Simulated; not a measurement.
# Tb2O2Te, r2SCAN +U with spin-orbit coupling: a self-consistent calculation at fixed positions

Program: an electronic-structure code (development build), plane waves with its own PAW datasets. The cell is a known structure type with other elements put in, then strained and with its atoms displaced. It was generated, and needn't be a real material.

## Input

Lengths are in Å, energies in eV and positions fractional. Keys for the starting density, mixing and convergence are left out.

```yaml
crystal:
  lattice:
    - [-0.002425, 3.919964, -0.016704]
    - [3.932738, -0.002425, 0.058519]
    - [1.872405, 1.985245, -6.342094]
  atoms:
    - { symbol: Tb, position: [0.318071, 0.354766, 0.289285], spin: 6, spin_axis: [-0.00062, 0.99999, -0.00426] }
    - { symbol: Tb, position: [0.628695, 0.676881, 0.67969], spin: 6, spin_axis: [-0.00062, 0.99999, -0.00426] }
    - { symbol: O, position: [0.26674, 0.762839, 0.496488] }
    - { symbol: O, position: [0.772816, 0.313686, 0.504418] }
    - { symbol: Te, position: [0.959277, 0.960038, 0.000962] }
kpoints:
  mp_grid: { grid: [5, 5, 3], shift: [0.0, 0.5, 0.0] }
magnetization:
  noncollinear: true
  spin_orbit: true
scf:
  occupations: { method: fermi_dirac }
hamiltonian:
  pseudopotentials: { kind: paw_fr }
  xc: r2scan
  hubbard:
    projectors: all-electron-ortho-atomic
    sites: [{ species: Tb, l: f, u_eff: 3.27 }]
basis:
  ecutwfc: 500
```

## Result

- Free energy: -28004.7997 eV per cell, -5600.9599 eV per atom (its zero depends on the PAW datasets)
- Energy extrapolated to zero smearing: -28004.7997 eV per cell
- Valence electrons: 66
- k-points at the start of the run: 75
- Spin: spinor wavefunctions
- Total spin moment of the cell: about (0.0, 11.9, -0.1) μB

Electrons near each atom are the smooth valence density's integral over a sphere (radii in Å: Tb 1.40, O 0.95, Te 1.40). The spheres may overlap, only waves up to 11 Å⁻¹ are summed, and the values aren't ionic charges. The spin moments are the program's own, under a smooth weight round each atom that overlaps its neighbours', so an atom can show some of a neighbour's spin and they needn't add up to the total.

| Atom | Electrons | Spin moment (x, y, z), μB |
|---|---|---|
| Tb 1 | 16.66 | 0.00, 5.77, -0.02 |
| Tb 2 | 16.87 | 0.00, 5.76, -0.02 |
| O 3 | 5.75 | 0.00, 0.14, 0.00 |
| O 4 | 5.77 | 0.00, 0.20, 0.00 |
| Te 5 | 14.29 | 0.00, -0.02, 0.00 |

Eigenvalues of the Hubbard occupation matrices (spin and orbital together):

- Tb 1 4f: 0.01 0.01 0.01 0.01 0.02 0.02 0.99 0.99 0.99 0.99 0.99 0.99 1.00 1.00
- Tb 2 4f: 0.01 0.01 0.01 0.01 0.02 0.03 0.99 0.99 0.99 0.99 0.99 0.99 1.00 1.00

Long-wave Fourier components of the smooth valence density, as its integral over the cell times exp(-iG·r), in electrons:

| h k l | d, Å | Re | Im |
|---|---|---|---|
| 0 0 1 | 6.361 | -8.54 | -1.12 |
| 0 1 0 | 3.788 | -4.71 | 4.68 |
| 1 0 1 | 3.755 | -4.69 | -1.27 |
| 1 0 0 | 3.737 | -3.60 | 0.37 |
| 0 1 1 | 3.725 | -3.70 | 2.32 |
| 0 0 2 | 3.180 | 1.27 | -3.82 |
| 0 1 -1 | 2.926 | 31.8 | -2.24 |
| 1 0 2 | 2.891 | 29.5 | 9.68 |
| 1 0 -1 | 2.866 | 30.2 | 3.84 |
| 0 1 2 | 2.842 | 27.7 | 4.55 |
| 1 -1 0 | 2.777 | 21.0 | 4.75 |
| 1 1 1 | 2.774 | 21.0 | 10.8 |
| 1 -1 1 | 2.571 | 9.09 | -1.75 |
| 1 1 0 | 2.557 | 6.33 | 0.41 |

This state isn't known to be the ground state. An open f shell has many self-consistent states, and a run often ends in a higher one.
